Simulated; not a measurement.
# Ta2K4S8Ag2, RPBE: a self-consistent calculation at fixed positions

Program: an electronic-structure code (development build), plane waves with its own PAW datasets. The cell is strained, with displaced atoms. It was generated, and needn't be a real material.

## Input

Lengths are in Å, energies in eV and positions fractional. Keys for the starting density, mixing and convergence are left out.

```yaml
crystal:
  lattice:
    - [-5.84553, -0.097729, 0.112189]
    - [2.70852, 0.182497, 11.11221]
    - [3.031529, 6.27228, 0.021783]
  atoms:
    - { symbol: Ta, position: [0.342606, 0.740952, 0.748719] }
    - { symbol: Ta, position: [0.58942, 0.228644, 0.252848] }
    - { symbol: K, position: [0.55964, 0.110472, 0.74697] }
    - { symbol: K, position: [0.205334, 0.377368, 0.73901] }
    - { symbol: K, position: [0.456186, 0.893151, 0.271928] }
    - { symbol: K, position: [0.769215, 0.601319, 0.279526] }
    - { symbol: S, position: [0.240452, 0.129733, 0.039427] }
    - { symbol: S, position: [0.901947, 0.112508, 0.491768] }
    - { symbol: S, position: [0.571627, 0.359037, 0.467488] }
    - { symbol: S, position: [0.81569, 0.381743, 0.040155] }
    - { symbol: S, position: [0.709004, 0.866803, 0.93958] }
    - { symbol: S, position: [0.098673, 0.851315, 0.515807] }
    - { symbol: S, position: [0.436741, 0.635194, 0.541702] }
    - { symbol: S, position: [0.216417, 0.63312, 0.973393] }
    - { symbol: Ag, position: [0.901395, 0.731558, 0.774511] }
    - { symbol: Ag, position: [0.12132, 0.238955, 0.227999] }
kpoints:
  mp_grid: { grid: [4, 2, 3], shift: [0.0, 0.5, 0.5] }
magnetization:
  spin_polarized: false
scf:
  occupations: { method: gaussian, width: 0.0551 }
  lower_state_search: "off"
hamiltonian:
  pseudopotentials: { kind: paw }
  xc: rpbe
basis:
  ecutwfc: 420
```

## Result

- Free energy: -48512.2840 eV per cell, -3032.0177 eV per atom (its zero depends on the PAW datasets)
- Energy extrapolated to zero smearing: -48512.2840 eV per cell
- Valence electrons: 148
- k-points at the start of the run: 12
- Spin: not polarised

Electrons near each atom are the smooth valence density's integral over a sphere (radii in Å: Ta 1.40, K 1.40, S 1.32, Ag 1.40). The spheres may overlap, only waves up to 11 Å⁻¹ are summed, and the values aren't ionic charges.

| Atom | Electrons |
|---|---|
| Ta 1 | 11.99 |
| Ta 2 | 11.58 |
| K 3 | 7.85 |
| K 4 | 7.83 |
| K 5 | 7.85 |
| K 6 | 7.85 |
| S 7 | 5.77 |
| S 8 | 5.34 |
| S 9 | 5.43 |
| S 10 | 5.24 |
| S 11 | 5.48 |
| S 12 | 5.62 |
| S 13 | 5.46 |
| S 14 | 5.74 |
| Ag 15 | 18.33 |
| Ag 16 | 18.24 |

Long-wave Fourier components of the smooth valence density, as the integral over the cell of the density times exp(-iG·r), in electrons:

| h k l | d, Å | Re | Im |
|---|---|---|---|
| 0 1 0 | 11.159 | 0.36 | 0.28 |
| 0 0 1 | 6.219 | 1.11 | 0.91 |
| 0 2 0 | 5.580 | -50.7 | -9.88 |
| 0 1 1 | 5.492 | -41.1 | -4.75 |
| 0 1 -1 | 5.375 | 39.7 | 2.94 |
| 1 0 -1 | 5.240 | 4.62 | -6.32 |
| 1 -1 -1 | 5.181 | -2.49 | 6.85 |
| 1 0 0 | 5.132 | 1.62 | -4.05 |
| 1 -1 0 | 5.029 | 0.74 | -3.15 |
| 1 1 -1 | 4.400 | 12.1 | -4.17 |
| 1 1 0 | 4.366 | -12.6 | 1.42 |
| 1 -2 -1 | 4.298 | -6.64 | 5.53 |
| 0 2 1 | 4.207 | -3.00 | -3.17 |
| 1 -2 0 | 4.183 | -15.0 | 9.25 |

This state isn't known to be the ground state.
